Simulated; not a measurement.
# Se4Ti2, a composed functional: a self-consistent calculation at fixed positions

Program: an electronic-structure code (development build), plane waves with its own PAW datasets. The cell is a known structure type with other elements put in, at an estimated volume. It was generated, and needn't be a real material.

## Input

Lengths are in Å, energies in eV and positions fractional. Keys for the starting density, mixing and convergence are left out.

```yaml
crystal:
  lattice:
    - [0.0, 4.029453, 4.029453]
    - [4.029453, 0.0, 4.029453]
    - [4.029453, 4.029453, 0.0]
  atoms:
    - { symbol: Se, position: [0.625, 0.625, 0.625] }
    - { symbol: Se, position: [0.125, 0.625, 0.625] }
    - { symbol: Se, position: [0.625, 0.625, 0.125] }
    - { symbol: Se, position: [0.625, 0.125, 0.625] }
    - { symbol: Ti, position: [0.0, 0.0, 0.0] }
    - { symbol: Ti, position: [0.25, 0.25, 0.25] }
kpoints:
  mp_grid: { grid: [2, 2, 2], shift: [0, 0, 0] }
magnetization:
  spin_polarized: false
scf:
  occupations: { method: fermi_dirac }
hamiltonian:
  pseudopotentials: { kind: paw }
  xc:
    exchange: pbe
    correlation: pbe
    exx: [{ coeff: 0.356, omega: 0.628 }, { coeff: 0.119 }]
basis:
  ecutwfc: 420
```

## Result

The hybrid ran on the mesh above. Its free energy and density were then corrected to a 4×4×4 mesh, by adding the change that a PBE run showed between the two meshes.

- Free energy: -26877.0786 eV per cell, -4479.5131 eV per atom (its zero depends on the PAW datasets)
- Valence electrons: 88
- k-points at the start of the run: 3
- Spin: not polarised

Electrons near each atom are the smooth valence density's integral over a sphere (radii in Å: Se 1.40, Ti 1.40). The spheres may overlap, only waves up to 11 Å⁻¹ are summed, and the values aren't ionic charges.

| Atom | Electrons |
|---|---|
| Se 1 | 14.81 |
| Se 2 | 14.81 |
| Se 3 | 14.81 |
| Se 4 | 14.81 |
| Ti 5 | 10.28 |
| Ti 6 | 10.28 |

Long-wave Fourier components of the smooth valence density, as its integral over the cell times exp(-iG·r), in electrons:

| h k l | d, Å | Re | Im |
|---|---|---|---|
| 0 0 1 | 4.653 | -9.52 | 9.52 |
| 0 1 0 | 4.653 | -9.52 | 9.52 |
| 1 0 0 | 4.653 | -9.52 | 9.52 |
| 1 1 1 | 4.653 | -9.52 | -9.52 |
| 0 1 -1 | 2.849 | 13.7 | 0.00 |
| 1 0 -1 | 2.849 | 13.7 | 0.00 |
| 1 1 2 | 2.849 | 13.7 | 0.00 |
| 1 2 1 | 2.849 | 13.7 | 0.00 |
| 1 -1 0 | 2.849 | 13.7 | 0.00 |
| 2 1 1 | 2.849 | 13.7 | 0.00 |
| 0 1 2 | 2.430 | 19.0 | 19.0 |
| 0 2 1 | 2.430 | 19.0 | 19.0 |
| 1 0 2 | 2.430 | 19.0 | 19.0 |
| 1 1 -1 | 2.430 | 19.0 | -19.0 |

This state isn't known to be the ground state.
